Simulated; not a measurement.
# SbFeNa3O6, r2SCAN: a self-consistent calculation at fixed positions

Program: an electronic-structure code (development build), plane waves with its own PAW datasets. The cell is a crystal's, with a point defect. It was generated, and needn't be a real material.

## Input

Lengths are in Å, energies in eV and positions fractional. Keys for the starting density, mixing and convergence are left out.

```yaml
crystal:
  lattice:
    - [2.648381, 4.624088, 0.00438]
    - [2.683374, -4.644308, -0.010221]
    - [1.788571, -0.015271, -5.320608]
  atoms:
    - { symbol: Sb, position: [0.054992, 0.019334, 0.985908] }
    - { symbol: Fe, position: [0.666393, 0.306034, 0.025901] }
    - { symbol: Na, position: [0.501973, 0.5083, 0.486941] }
    - { symbol: Na, position: [0.833218, 0.191147, 0.475366] }
    - { symbol: Na, position: [0.1582, 0.797159, 0.521384] }
    - { symbol: O, position: [0.647891, 0.945152, 0.191112] }
    - { symbol: O, position: [0.105139, 0.407617, 0.772118] }
    - { symbol: O, position: [0.366853, 0.072497, 0.806118] }
    - { symbol: O, position: [0.914487, 0.617373, 0.196562] }
    - { symbol: O, position: [0.761904, 0.756688, 0.813774] }
    - { symbol: O, position: [0.258774, 0.244632, 0.187921] }
kpoints:
  mp_grid: { grid: [4, 4, 4], shift: [0.0, 0.5, 0.0] }
magnetization:
  spin_polarized: false
scf:
  occupations: { method: gaussian, width: 0.2101 }
  lower_state_search: "off"
hamiltonian:
  pseudopotentials: { kind: paw }
  xc: r2scan
total_charge: 1
basis:
  ecutwfc: 500
```

## Result

- Free energy: -18865.4837 eV per cell, -1715.0440 eV per atom (its zero depends on the PAW datasets)
- Energy extrapolated to zero smearing: -18865.3604 eV per cell
- Valence electrons: 93
- k-points at the start of the run: 32
- Spin: not polarised

Electrons near each atom are the smooth valence density's integral over a sphere (radii in Å: Sb 1.40, Fe 1.40, Na 1.40, O 0.95). The spheres may overlap, only waves up to 11 Å⁻¹ are summed, and the values aren't ionic charges.

| Atom | Electrons |
|---|---|
| Sb 1 | 14.71 |
| Fe 2 | 15.49 |
| Na 3 | 8.49 |
| Na 4 | 8.39 |
| Na 5 | 8.45 |
| O 6 | 5.57 |
| O 7 | 5.56 |
| O 8 | 5.91 |
| O 9 | 5.66 |
| O 10 | 5.54 |
| O 11 | 5.70 |

Long-wave Fourier components of the smooth valence density, as its integral over the cell times exp(-iG·r), in electrons:

| h k l | d, Å | Re | Im |
|---|---|---|---|
| 0 0 1 | 5.319 | 13.0 | -1.64 |
| 1 -1 0 | 4.634 | 4.74 | -13.1 |
| 0 1 0 | 4.447 | 5.53 | -13.0 |
| 1 0 0 | 4.424 | 6.23 | 7.58 |
| 0 1 1 | 4.016 | 6.77 | -11.6 |
| 1 0 1 | 3.991 | 10.5 | 10.2 |
| 1 -1 -1 | 3.499 | 5.88 | -14.1 |
| 1 -1 1 | 3.489 | 5.44 | -11.3 |
| 0 1 -1 | 3.017 | 11.7 | -12.6 |
| 1 0 -1 | 3.014 | -4.53 | 4.65 |
| 0 0 2 | 2.659 | 16.9 | -2.14 |
| 1 -2 0 | 2.643 | -1.75 | -4.59 |
| 0 1 2 | 2.634 | 0.79 | -6.61 |
| 1 1 1 | 2.631 | -5.10 | -3.64 |

This state isn't known to be the ground state.
